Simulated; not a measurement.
# IrCd2Na3Sb6, a composed functional: a self-consistent calculation at fixed positions

Program: an electronic-structure code (development build), plane waves with its own PAW datasets. The cell is disordered. It was generated, and needn't be a real material.

## Input

Lengths are in Å, energies in eV and positions fractional. Keys for the starting density, mixing and convergence are left out.

```yaml
crystal:
  lattice:
    - [5.983596, 0.064863, -0.79326]
    - [-0.141365, 7.217853, -0.104752]
    - [0.920008, -0.039939, 6.126278]
  atoms:
    - { symbol: Ir, position: [0.231602, 0.729104, 0.615165] }
    - { symbol: Cd, position: [0.553756, 0.988088, 0.485405] }
    - { symbol: Cd, position: [0.357882, 0.482494, 0.278993] }
    - { symbol: Na, position: [0.615544, 0.808346, 0.906066] }
    - { symbol: Na, position: [0.79005, 0.632125, 0.423354] }
    - { symbol: Na, position: [0.438215, 0.339767, 0.715333] }
    - { symbol: Sb, position: [0.02873, 0.018048, 0.844366] }
    - { symbol: Sb, position: [0.060061, 0.674794, 0.028427] }
    - { symbol: Sb, position: [0.843774, 0.288535, 0.166877] }
    - { symbol: Sb, position: [0.376766, 0.122186, 0.105893] }
    - { symbol: Sb, position: [0.95615, 0.383935, 0.749598] }
    - { symbol: Sb, position: [0.028067, 0.979687, 0.345847] }
kpoints:
  mp_grid: { grid: [3, 3, 3], shift: [0.5, 0.0, 0.5] }
magnetization:
  spin_polarized: false
scf:
  occupations: { method: fermi_dirac }
  lower_state_search: "off"
hamiltonian:
  pseudopotentials: { kind: paw }
  xc: { exchange: r2scan, correlation: pbe }
basis:
  ecutwfc: 500
```

## Result

- Free energy: -71936.6576 eV per cell, -5994.7215 eV per atom (its zero depends on the PAW datasets)
- Energy extrapolated to zero smearing: -71936.5754 eV per cell
- Valence electrons: 174
- k-points at the start of the run: 14
- Spin: not polarised

Electrons near each atom are the smooth valence density's integral over a sphere (radii in Å: Ir 1.40, Cd 1.40, Na 1.40, Sb 1.40). The spheres may overlap, only waves up to 11 Å⁻¹ are summed, and the values aren't ionic charges.

| Atom | Electrons |
|---|---|
| Ir 1 | 15.92 |
| Cd 2 | 18.80 |
| Cd 3 | 18.80 |
| Na 4 | 8.38 |
| Na 5 | 8.47 |
| Na 6 | 8.38 |
| Sb 7 | 13.30 |
| Sb 8 | 13.30 |
| Sb 9 | 13.21 |
| Sb 10 | 13.33 |
| Sb 11 | 13.26 |
| Sb 12 | 13.25 |

Long-wave Fourier components of the smooth valence density, as its integral over the cell times exp(-iG·r), in electrons:

| h k l | d, Å | Re | Im |
|---|---|---|---|
| 0 1 0 | 7.218 | 7.86 | 2.41 |
| 0 0 1 | 6.192 | -5.37 | -9.19 |
| 1 0 0 | 6.035 | 9.57 | -16.7 |
| 0 1 -1 | 4.756 | 4.14 | -15.3 |
| 0 1 1 | 4.646 | -12.9 | -9.02 |
| 1 -1 0 | 4.644 | -11.8 | 0.42 |
| 1 1 0 | 4.616 | 5.35 | 11.2 |
| 1 0 1 | 4.359 | 17.7 | 9.60 |
| 1 0 -1 | 4.286 | 18.5 | -10.8 |
| 1 -1 1 | 3.767 | 3.05 | -19.2 |
| 1 1 -1 | 3.704 | -12.0 | -1.00 |
| 1 1 1 | 3.697 | 8.88 | -8.38 |
| 1 -1 -1 | 3.666 | 8.27 | 2.66 |
| 0 2 0 | 3.609 | 15.5 | 3.36 |

This state isn't known to be the ground state.
